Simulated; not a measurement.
# CaSe, a composed functional: a self-consistent calculation at fixed positions

Program: an electronic-structure code (development build), plane waves with its own PAW datasets. The cell is a known structure type with other elements put in, at an estimated volume. It was generated, and needn't be a real material.

## Input

Lengths are in Å, energies in eV and positions fractional. Keys for the starting density, mixing and convergence are left out.

```yaml
crystal:
  lattice:
    - [0.0, 2.987357, 2.987357]
    - [2.987357, 0.0, 2.987357]
    - [2.987357, 2.987357, 0.0]
  atoms:
    - { symbol: Ca, position: [0.0, 0.0, 0.0] }
    - { symbol: Se, position: [0.5, 0.5, 0.5] }
kpoints:
  mp_grid: { grid: [5, 5, 5], shift: [0.0, 0.0, 0.0] }
magnetization:
  spin_polarized: false
scf:
  occupations: { method: cold, width: 0.0195 }
  lower_state_search: "off"
hamiltonian:
  pseudopotentials: { kind: paw }
  xc: { exchange: pbe, correlation: lda }
basis:
  ecutwfc: 420
```

## Result

- Free energy: -7349.7752 eV per cell, -3674.8876 eV per atom (its zero depends on the PAW datasets)
- Energy extrapolated to zero smearing: -7349.7752 eV per cell
- Valence electrons: 26
- k-points at the start of the run: 10
- Spin: not polarised

Electrons near each atom are the smooth valence density's integral over a sphere (radii in Å: Ca 1.40, Se 1.40). The spheres may overlap, only waves up to 11 Å⁻¹ are summed, and the values aren't ionic charges.

| Atom | Electrons |
|---|---|
| Ca 1 | 8.40 |
| Se 2 | 15.23 |

Long-wave Fourier components of the smooth valence density, as its integral over the cell times exp(-iG·r), in electrons:

| h k l | d, Å | Re | Im |
|---|---|---|---|
| 1 1 1 | 3.450 | -5.74 | 0.00 |
| 0 0 1 | 3.450 | -5.74 | 0.00 |
| 0 1 0 | 3.450 | -5.74 | 0.00 |
| 1 0 0 | 3.450 | -5.74 | 0.00 |
| 0 1 1 | 2.987 | 16.6 | 0.00 |
| 1 0 1 | 2.987 | 16.6 | 0.00 |
| 1 1 0 | 2.987 | 16.6 | 0.00 |
| 1 1 2 | 2.112 | 12.1 | 0.00 |
| 1 -1 0 | 2.112 | 12.1 | 0.00 |
| 0 1 -1 | 2.112 | 12.1 | 0.00 |
| 1 0 -1 | 2.112 | 12.1 | 0.00 |
| 1 2 1 | 2.112 | 12.1 | 0.00 |
| 2 1 1 | 2.112 | 12.1 | 0.00 |
| 1 -1 1 | 1.801 | -3.86 | 0.00 |

This state isn't known to be the ground state.
